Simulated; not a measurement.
# Si4Hf4Pt4, a composed functional: a self-consistent calculation at fixed positions

Program: an electronic-structure code (development build), plane waves with its own PAW datasets. The cell is a slab in vacuum. It was generated, and needn't be a real material.

## Input

Lengths are in Å, energies in eV and positions fractional. Keys for the starting density, mixing and convergence are left out.

```yaml
crystal:
  lattice:
    - [3.866346, 0.0, 0.0]
    - [0.007264, 6.550371, 0.0]
    - [0.0, 0.0, 23.48372665]
  atoms:
    - { symbol: Si, position: [0.744071, 0.805112, 0.61972844] }
    - { symbol: Si, position: [0.277692, 0.795766, 0.46664606] }
    - { symbol: Si, position: [0.744212, 0.21453, 0.38955926] }
    - { symbol: Si, position: [0.252083, 0.30665, 0.54443715] }
    - { symbol: Hf, position: [0.74285, 0.036996, 0.46791315] }
    - { symbol: Hf, position: [0.366201, 0.554013, 0.63804723] }
    - { symbol: Hf, position: [0.721341, 0.583921, 0.52635819] }
    - { symbol: Hf, position: [0.172352, 0.960906, 0.36195277] }
    - { symbol: Pt, position: [0.724771, 0.173427, 0.59617903] }
    - { symbol: Pt, position: [0.209927, 0.351449, 0.44017076] }
    - { symbol: Pt, position: [0.786344, 0.600391, 0.40791802] }
    - { symbol: Pt, position: [0.208123, 0.887681, 0.56754848] }
kpoints:
  mp_grid: { grid: [5, 3, 1], shift: [0.5, 0.5, 0.0] }
magnetization:
  spin_polarized: false
scf:
  occupations: { method: gaussian, width: 0.098 }
  lower_state_search: "off"
hamiltonian:
  pseudopotentials: { kind: paw }
  xc: { exchange: { pbe: 0.57, rpbe: 0.43 }, correlation: pbe }
efield:
  axis: 3
  dipole_correction: true
basis:
  ecutwfc: 420
```

## Result

- Free energy: -115570.7771 eV per cell, -9630.8981 eV per atom (its zero depends on the PAW datasets)
- Energy extrapolated to zero smearing: -115570.7512 eV per cell
- Valence electrons: 192
- k-points at the start of the run: 8
- Spin: not polarised

Electrons near each atom are the smooth valence density's integral over a sphere (radii in Å: Si 1.40, Hf 1.40, Pt 1.40). The spheres may overlap, only waves up to 11 Å⁻¹ are summed, and the values aren't ionic charges.

| Atom | Electrons |
|---|---|
| Si 1 | 4.27 |
| Si 2 | 3.92 |
| Si 3 | 4.27 |
| Si 4 | 3.81 |
| Hf 5 | 24.46 |
| Hf 6 | 24.11 |
| Hf 7 | 24.17 |
| Hf 8 | 23.92 |
| Pt 9 | 17.11 |
| Pt 10 | 17.33 |
| Pt 11 | 17.10 |
| Pt 12 | 17.36 |

Long-wave Fourier components of the smooth valence density, as its integral over the cell times exp(-iG·r), in electrons:

| h k l | d, Å | Re | Im |
|---|---|---|---|
| 0 0 1 | 23.484 | -160 | 0.70 |
| 0 0 2 | 11.742 | 83.5 | -0.32 |
| 0 0 3 | 7.828 | -6.16 | -1.45 |
| 0 1 0 | 6.550 | 1.91 | 12.6 |
| 0 1 1 | 6.309 | -4.41 | -30.9 |
| 0 1 -1 | 6.309 | 1.57 | 13.4 |
| 0 0 4 | 5.871 | -35.3 | 3.97 |
| 0 1 2 | 5.720 | 6.00 | 25.6 |
| 0 1 -2 | 5.720 | -5.31 | -25.1 |
| 0 1 3 | 5.024 | -8.03 | -1.30 |
| 0 1 -3 | 5.024 | 9.15 | 12.7 |
| 0 0 5 | 4.697 | 33.2 | -6.12 |
| 0 1 4 | 4.372 | 12.0 | -20.9 |
| 0 1 -4 | 4.372 | -13.8 | 12.4 |

This state isn't known to be the ground state.
